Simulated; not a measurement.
# Cd2Os2Ca, a composed functional: a self-consistent calculation at fixed positions

Program: an electronic-structure code (development build), plane waves with its own PAW datasets. The cell is a known structure type with other elements put in, then strained and with its atoms displaced. It was generated, and needn't be a real material.

## Input

Lengths are in Å, energies in eV and positions fractional. Keys for the starting density, mixing and convergence are left out.

```yaml
crystal:
  lattice:
    - [2.192687, 3.790951, 0.002845]
    - [-2.170994, 3.778427, 0.002896]
    - [-8.4e-05, 0.005417, 7.105447]
  atoms:
    - { symbol: Cd, position: [0.319148, 0.351447, 0.612054] }
    - { symbol: Cd, position: [0.696005, 0.679301, 0.377358] }
    - { symbol: Os, position: [0.339681, 0.265216, 0.229719] }
    - { symbol: Os, position: [0.653476, 0.679886, 0.786471] }
    - { symbol: Ca, position: [0.971305, 0.031973, 0.981003] }
kpoints:
  mp_grid: { grid: [5, 5, 3], shift: [0.0, 0.5, 0.0] }
magnetization:
  spin_polarized: false
scf:
  occupations: { method: fermi_dirac }
  lower_state_search: "off"
hamiltonian:
  pseudopotentials: { kind: paw }
  xc: { exchange: r2scan, correlation: pbesol }
basis:
  ecutwfc: 500
```

## Result

- Free energy: -41192.5864 eV per cell, -8238.5173 eV per atom (its zero depends on the PAW datasets)
- Energy extrapolated to zero smearing: -41192.4322 eV per cell
- Valence electrons: 82
- k-points at the start of the run: 38
- Spin: not polarised

Electrons near each atom are the smooth valence density's integral over a sphere (radii in Å: Cd 1.40, Os 1.40, Ca 1.40). The spheres may overlap, only waves up to 11 Å⁻¹ are summed, and the values aren't ionic charges.

| Atom | Electrons |
|---|---|
| Cd 1 | 18.85 |
| Cd 2 | 18.94 |
| Os 3 | 14.71 |
| Os 4 | 14.68 |
| Ca 5 | 8.60 |

Long-wave Fourier components of the smooth valence density, as its integral over the cell times exp(-iG·r), in electrons:

| h k l | d, Å | Re | Im |
|---|---|---|---|
| 0 0 1 | 7.105 | -13.5 | -0.12 |
| 1 0 0 | 3.790 | -17.3 | 1.49 |
| 1 1 0 | 3.785 | -25.9 | -0.36 |
| 0 1 0 | 3.771 | -14.9 | -0.86 |
| 0 0 2 | 3.553 | -10.8 | 3.78 |
| 1 0 1 | 3.345 | 13.2 | 2.00 |
| 1 0 -1 | 3.343 | 10.8 | 2.27 |
| 1 1 1 | 3.342 | 15.8 | 2.66 |
| 1 1 -1 | 3.338 | 17.1 | -10.1 |
| 0 1 1 | 3.332 | 13.5 | -4.73 |
| 0 1 -1 | 3.330 | 17.9 | 2.89 |
| 1 0 2 | 2.593 | -15.0 | 1.25 |
| 1 1 2 | 2.592 | 36.0 | 0.95 |
| 1 0 -2 | 2.591 | 38.4 | -1.23 |

This state isn't known to be the ground state.
